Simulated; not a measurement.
# W2Al2B2, PBE: a self-consistent calculation at fixed positions

Program: an electronic-structure code (development build), plane waves with its own PAW datasets. The cell matches entry 4343329 of the Crystallography Open Database, at 1.032 times its volume per atom.

## Input

Lengths are in Å, energies in eV and positions fractional. Keys for the starting density, mixing and convergence are left out.

```yaml
crystal:
  lattice:
    - [3.235306, 0.0, 0.0]
    - [1.617653, -7.026149, 0.0]
    - [0.0, 0.0, -3.134657]
  atoms:
    - { symbol: W, position: [0.91002, 0.17996, 0.75] }
    - { symbol: W, position: [0.08998, 0.82004, 0.25] }
    - { symbol: Al, position: [0.30058, 0.39884, 0.25] }
    - { symbol: Al, position: [0.69942, 0.60116, 0.75] }
    - { symbol: B, position: [0.4645, 0.071, 0.25] }
    - { symbol: B, position: [0.5355, 0.929, 0.75] }
kpoints:
  mp_grid: { grid: [6, 3, 6], shift: [0.0, 0.5, 0.5] }
magnetization:
  spin_polarized: false
scf:
  occupations: { method: fermi_dirac, width: 0.0321 }
  lower_state_search: "off"
hamiltonian:
  pseudopotentials: { kind: paw }
  xc: pbe
basis:
  ecutwfc: 420
```

## Result

- Free energy: -22158.2633 eV per cell, -3693.0439 eV per atom (its zero depends on the PAW datasets)
- Energy extrapolated to zero smearing: -22158.2605 eV per cell
- Valence electrons: 40
- k-points at the start of the run: 30
- Spin: not polarised

Electrons near each atom are the smooth valence density's integral over a sphere (radii in Å: W 1.40, Al 1.40, B 1.15). The spheres may overlap, only waves up to 11 Å⁻¹ are summed, and the values aren't ionic charges.

| Atom | Electrons |
|---|---|
| W 1 | 12.69 |
| W 2 | 12.69 |
| Al 3 | 2.55 |
| Al 4 | 2.55 |
| B 5 | 3.26 |
| B 6 | 3.26 |

Long-wave Fourier components of the smooth valence density, as its integral over the cell times exp(-iG·r), in electrons:

| h k l | d, Å | Re | Im |
|---|---|---|---|
| 0 1 0 | 7.026 | 11.5 | 0.00 |
| 0 2 0 | 3.513 | -8.37 | 0.00 |
| 1 0 0 | 3.153 | 9.84 | 0.00 |
| 1 1 0 | 3.153 | 9.84 | 0.00 |
| 0 1 1 | 2.863 | 10.9 | 0.00 |
| 0 1 -1 | 2.863 | -10.9 | 0.00 |
| 1 2 0 | 2.662 | -2.93 | 0.00 |
| 1 -1 0 | 2.662 | -2.93 | 0.00 |
| 0 3 0 | 2.342 | -9.50 | 0.00 |
| 0 2 1 | 2.339 | 6.68 | 0.00 |
| 0 2 -1 | 2.339 | -6.68 | 0.00 |
| 1 0 1 | 2.223 | -5.37 | 0.00 |
| 1 0 -1 | 2.223 | 5.37 | 0.00 |
| 1 1 1 | 2.223 | 5.37 | 0.00 |

This state isn't known to be the ground state.
